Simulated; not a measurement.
# PZr7, r2SCAN: a self-consistent calculation at fixed positions

Program: an electronic-structure code (development build), plane waves with its own PAW datasets. The system is an isolated atom, molecule or cluster in a periodic box.

## Input

Lengths are in Å, energies in eV and positions fractional. Keys for the starting density, mixing and convergence are left out.

```yaml
crystal:
  lattice:
    - [12.240786, 0.0, 0.0]
    - [0.0, 14.093139, 0.0]
    - [0.0, 0.0, 16.643483]
  atoms:
    - { symbol: P, position: [0.4359428, 0.51005354, 0.528108555] }
    - { symbol: Zr, position: [0.58992902, 0.655501666, 0.455764522] }
    - { symbol: Zr, position: [0.643498695, 0.527717998, 0.647413423] }
    - { symbol: Zr, position: [0.409763487, 0.690355968, 0.64695913] }
    - { symbol: Zr, position: [0.356501305, 0.47327578, 0.737803909] }
    - { symbol: Zr, position: [0.49998461, 0.558075139, 0.262196091] }
    - { symbol: Zr, position: [0.587198017, 0.309644032, 0.737480891] }
    - { symbol: Zr, position: [0.581429564, 0.380108388, 0.413735549] }
kpoints:
  mp_grid: { grid: [1, 1, 1], shift: [0.0, 0.0, 0.0] }
magnetization:
  spin_polarized: false
scf:
  occupations: { method: fermi_dirac }
  lower_state_search: "off"
hamiltonian:
  pseudopotentials: { kind: paw }
  xc: r2scan
basis:
  ecutwfc: 500
```

## Result

- Free energy: -30091.0608 eV per cell, -3761.3826 eV per atom (its zero depends on the PAW datasets)
- Energy extrapolated to zero smearing: -30090.5818 eV per cell
- Valence electrons: 89
- k-points at the start of the run: 1
- Spin: not polarised

Electrons near each atom are the smooth valence density's integral over a sphere (radii in Å: P 1.39, Zr 1.40). The spheres may overlap, only waves up to 11 Å⁻¹ are summed, and the values aren't ionic charges.

| Atom | Electrons |
|---|---|
| P 1 | 4.02 |
| Zr 2 | 9.65 |
| Zr 3 | 9.64 |
| Zr 4 | 9.69 |
| Zr 5 | 9.69 |
| Zr 6 | 9.69 |
| Zr 7 | 9.71 |
| Zr 8 | 9.65 |

Long-wave Fourier components of the smooth valence density, as its integral over the cell times exp(-iG·r), in electrons:

| h k l | d, Å | Re | Im |
|---|---|---|---|
| 0 0 1 | 16.643 | -42.8 | 21.8 |
| 0 1 0 | 14.093 | -61.7 | 6.13 |
| 1 0 0 | 12.241 | -68.8 | 9.54 |
| 0 1 1 | 10.755 | 33.9 | -21.1 |
| 0 1 -1 | 10.755 | 24.0 | 2.24 |
| 1 0 1 | 9.861 | 38.7 | -21.3 |
| 1 0 -1 | 9.861 | 28.0 | 1.72 |
| 1 1 0 | 9.242 | 53.6 | -10.7 |
| 1 -1 0 | 9.242 | 40.2 | -0.17 |
| 0 0 2 | 8.322 | -19.1 | -8.75 |
| 1 1 1 | 8.080 | -32.4 | 25.1 |
| 1 1 -1 | 8.080 | -14.6 | 4.92 |
| 1 -1 1 | 8.080 | -21.0 | -2.01 |
| 1 -1 -1 | 8.080 | -21.0 | 2.79 |

This state isn't known to be the ground state.
